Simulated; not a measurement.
# Ga8Zn2Sr2, PBE with spin-orbit coupling: a self-consistent calculation at fixed positions

Program: an electronic-structure code (development build), plane waves with its own PAW datasets. The cell is a known structure type with other elements put in, at an estimated volume. It was generated, and needn't be a real material.

## Input

Lengths are in Å, energies in eV and positions fractional. Keys for the starting density, mixing and convergence are left out.

```yaml
crystal:
  lattice:
    - [0.0, 6.060082, 0.0]
    - [6.060082, 0.0, 0.0]
    - [3.030041, 3.030041, -6.483331]
  atoms:
    - { symbol: Ga, position: [0.227, 0.322, 0.836] }
    - { symbol: Ga, position: [0.072, 0.187, 0.336] }
    - { symbol: Ga, position: [0.937, 0.842, 0.836] }
    - { symbol: Ga, position: [0.592, 0.477, 0.336] }
    - { symbol: Ga, position: [0.523, 0.928, 0.664] }
    - { symbol: Ga, position: [0.678, 0.063, 0.164] }
    - { symbol: Ga, position: [0.813, 0.408, 0.664] }
    - { symbol: Ga, position: [0.158, 0.773, 0.164] }
    - { symbol: Zn, position: [0.0, 0.0, 0.0] }
    - { symbol: Zn, position: [0.75, 0.25, 0.5] }
    - { symbol: Sr, position: [0.5, 0.5, 0.0] }
    - { symbol: Sr, position: [0.25, 0.75, 0.5] }
kpoints:
  mp_grid: { grid: [4, 4, 3], shift: [0.0, 0.0, 0.5] }
magnetization:
  noncollinear: true
  spin_orbit: true
scf:
  occupations: { method: fermi_dirac }
hamiltonian:
  pseudopotentials: { kind: paw_fr }
  xc: pbe
basis:
  ecutwfc: 420
```

## Result

- Free energy: -43978.7815 eV per cell, -3664.8985 eV per atom (its zero depends on the PAW datasets)
- Energy extrapolated to zero smearing: -43978.6594 eV per cell
- Valence electrons: 148
- k-points at the start of the run: 26
- Spin: spinor wavefunctions, with every site's spin moment under 0.01 μB

Electrons near each atom are the smooth valence density's integral over a sphere (radii in Å: Ga 1.40, Zn 1.40, Sr 1.40). The spheres may overlap, only waves up to 11 Å⁻¹ are summed, and the values aren't ionic charges.

| Atom | Electrons |
|---|---|
| Ga 1 | 12.25 |
| Ga 2 | 12.25 |
| Ga 3 | 12.25 |
| Ga 4 | 12.25 |
| Ga 5 | 12.25 |
| Ga 6 | 12.25 |
| Ga 7 | 12.25 |
| Ga 8 | 12.25 |
| Zn 9 | 12.88 |
| Zn 10 | 12.88 |
| Sr 11 | 8.33 |
| Sr 12 | 8.33 |

Long-wave Fourier components of the smooth valence density, as its integral over the cell times exp(-iG·r), in electrons:

| h k l | d, Å | Re | Im |
|---|---|---|---|
| 0 1 0 | 5.490 | 10.2 | -10.2 |
| 0 1 1 | 5.490 | 10.2 | 10.2 |
| 1 0 0 | 5.490 | 10.2 | 10.2 |
| 1 0 1 | 5.490 | 10.2 | -10.2 |
| 1 1 0 | 3.575 | 31.2 | 0.00 |
| 1 1 2 | 3.575 | 31.2 | 0.00 |
| 1 -1 1 | 3.575 | 31.2 | 0.00 |
| 1 -1 -1 | 3.575 | 31.2 | 0.00 |
| 0 1 2 | 3.519 | 14.9 | -14.9 |
| 0 1 -1 | 3.519 | 14.9 | 14.9 |
| 1 0 2 | 3.519 | 14.9 | 14.9 |
| 1 0 -1 | 3.519 | 14.9 | -14.9 |
| 0 0 2 | 3.242 | -7.98 | 0.00 |
| 0 2 1 | 3.030 | -18.8 | 0.00 |

This state isn't known to be the ground state.
